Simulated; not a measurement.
# K2NaF6Mo, r2SCAN: a self-consistent calculation at fixed positions

Program: an electronic-structure code (development build), plane waves with its own PAW datasets. The cell is strained, with displaced atoms. It was generated, and needn't be a real material.

## Input

Lengths are in Å, energies in eV and positions fractional. Keys for the starting density, mixing and convergence are left out.

```yaml
crystal:
  lattice:
    - [0.125179, 4.183225, 4.311633]
    - [4.221434, 0.047906, 4.388906]
    - [4.308216, 4.34728, -0.038876]
  atoms:
    - { symbol: K, position: [0.214491, 0.270642, 0.221131] }
    - { symbol: K, position: [0.746655, 0.78738, 0.736967] }
    - { symbol: Na, position: [0.496217, 0.537678, 0.458476] }
    - { symbol: F, position: [0.760017, 0.246607, 0.210788] }
    - { symbol: F, position: [0.228549, 0.775439, 0.24437] }
    - { symbol: F, position: [0.229182, 0.771329, 0.784733] }
    - { symbol: F, position: [0.733168, 0.258423, 0.784688] }
    - { symbol: F, position: [0.242549, 0.262663, 0.776281] }
    - { symbol: F, position: [0.746712, 0.761896, 0.254222] }
    - { symbol: Mo, position: [0.984264, 0.008672, 0.975636] }
kpoints:
  mp_grid: { grid: [4, 4, 4], shift: [0.5, 0.5, 0.0] }
magnetization:
  spin_polarized: false
scf:
  occupations: { method: fermi_dirac }
  lower_state_search: "off"
hamiltonian:
  pseudopotentials: { kind: paw }
  xc: r2scan
basis:
  ecutwfc: 500
```

## Result

- Free energy: -14408.3882 eV per cell, -1440.8388 eV per atom (its zero depends on the PAW datasets)
- Energy extrapolated to zero smearing: -14408.2548 eV per cell
- Valence electrons: 83
- k-points at the start of the run: 32
- Spin: not polarised

Electrons near each atom are the smooth valence density's integral over a sphere (radii in Å: K 1.40, Na 1.40, F 0.96, Mo 1.40). The spheres may overlap, only waves up to 11 Å⁻¹ are summed, and the values aren't ionic charges.

| Atom | Electrons |
|---|---|
| K 1 | 7.81 |
| K 2 | 7.80 |
| Na 3 | 8.60 |
| F 4 | 6.77 |
| F 5 | 6.74 |
| F 6 | 6.84 |
| F 7 | 6.80 |
| F 8 | 6.71 |
| F 9 | 6.74 |
| Mo 10 | 13.26 |

Long-wave Fourier components of the smooth valence density, as the integral over the cell of the density times exp(-iG·r), in electrons:

| h k l | d, Å | Re | Im |
|---|---|---|---|
| 0 0 1 | 5.042 | 9.44 | -0.58 |
| 1 1 1 | 4.983 | 3.12 | 1.37 |
| 0 1 0 | 4.902 | 5.52 | 0.95 |
| 1 0 0 | 4.787 | 5.78 | 1.06 |
| 1 1 0 | 4.368 | 17.1 | 0.09 |
| 1 0 1 | 4.236 | 17.1 | 0.84 |
| 0 1 1 | 4.198 | 17.5 | -2.36 |
| 0 1 -1 | 3.083 | 12.2 | -8.88 |
| 1 1 2 | 3.060 | 13.4 | 5.96 |
| 1 2 1 | 3.042 | 13.5 | -0.19 |
| 1 0 -1 | 3.012 | 13.6 | -1.42 |
| 2 1 1 | 3.000 | 12.3 | 5.57 |
| 1 -1 0 | 2.909 | 12.8 | 3.59 |
| 1 1 -1 | 2.643 | 5.28 | 2.07 |

This state isn't known to be the ground state.
